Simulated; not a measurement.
# Ba3P3Na3, a composed functional: a self-consistent calculation at fixed positions

Program: an electronic-structure code (development build), plane waves with its own PAW datasets. The cell is strained, with displaced atoms. It was generated, and needn't be a real material.

## Input

Lengths are in Å, energies in eV and positions fractional. Keys for the starting density, mixing and convergence are left out.

```yaml
crystal:
  lattice:
    - [3.937463, 6.750329, -0.018536]
    - [-3.983838, 6.777103, -0.092713]
    - [0.043684, -0.037826, 4.635354]
  atoms:
    - { symbol: Ba, position: [0.591288, 0.424873, 0.489561] }
    - { symbol: Ba, position: [0.404143, 0.017457, 0.492021] }
    - { symbol: Ba, position: [0.005054, 0.590946, 0.506674] }
    - { symbol: P, position: [0.33265, 0.337451, 0.0188] }
    - { symbol: P, position: [0.654069, 0.670939, 0.018791] }
    - { symbol: Na, position: [0.239167, 0.760677, 0.010915] }
    - { symbol: Na, position: [0.761507, 0.002406, 0.963263] }
    - { symbol: Na, position: [0.007674, 0.227466, 0.003089] }
    - { symbol: P, position: [0.002483, 0.002914, 0.512593] }
kpoints:
  mp_grid: { grid: [3, 3, 4], shift: [0.5, 0.0, 0.5] }
magnetization:
  spin_polarized: false
scf:
  occupations: { method: fermi_dirac, width: 0.1021 }
  lower_state_search: "off"
hamiltonian:
  pseudopotentials: { kind: paw }
  xc: { exchange: { pbe: 0.45, slater: 0.55 }, correlation: lyp }
basis:
  ecutwfc: 420
```

## Result

- Free energy: -24060.5046 eV per cell, -2673.3894 eV per atom (its zero depends on the PAW datasets)
- Energy extrapolated to zero smearing: -24060.5043 eV per cell
- Valence electrons: 72
- k-points at the start of the run: 18
- Spin: not polarised

Electrons near each atom are the smooth valence density's integral over a sphere (radii in Å: Ba 1.40, P 1.39, Na 1.40). The spheres may overlap, only waves up to 11 Å⁻¹ are summed, and the values aren't ionic charges.

| Atom | Electrons |
|---|---|
| Ba 1 | 7.39 |
| Ba 2 | 7.39 |
| Ba 3 | 7.37 |
| P 4 | 4.37 |
| P 5 | 4.36 |
| Na 6 | 8.37 |
| Na 7 | 8.35 |
| Na 8 | 8.36 |
| P 9 | 4.35 |

Long-wave Fourier components of the smooth valence density, as the integral over the cell of the density times exp(-iG·r), in electrons:

| h k l | d, Å | Re | Im |
|---|---|---|---|
| 0 1 0 | 6.854 | 4.20 | -0.20 |
| 1 0 0 | 6.815 | 3.90 | -1.09 |
| 1 1 0 | 6.763 | 4.48 | -0.26 |
| 0 0 1 | 4.634 | 8.24 | 0.07 |
| 1 -1 0 | 3.960 | -2.12 | 3.49 |
| 1 2 0 | 3.929 | -4.42 | 4.20 |
| 2 1 0 | 3.907 | -3.20 | -2.55 |
| 0 1 -1 | 3.883 | 6.36 | -1.89 |
| 1 1 -1 | 3.852 | 8.56 | -0.01 |
| 1 0 1 | 3.846 | 3.51 | 0.90 |
| 1 0 -1 | 3.818 | 7.79 | -1.56 |
| 0 1 1 | 3.796 | 6.63 | 2.20 |
| 1 1 1 | 3.794 | 4.49 | -0.18 |
| 0 2 0 | 3.427 | 1.78 | -2.53 |

This state isn't known to be the ground state.
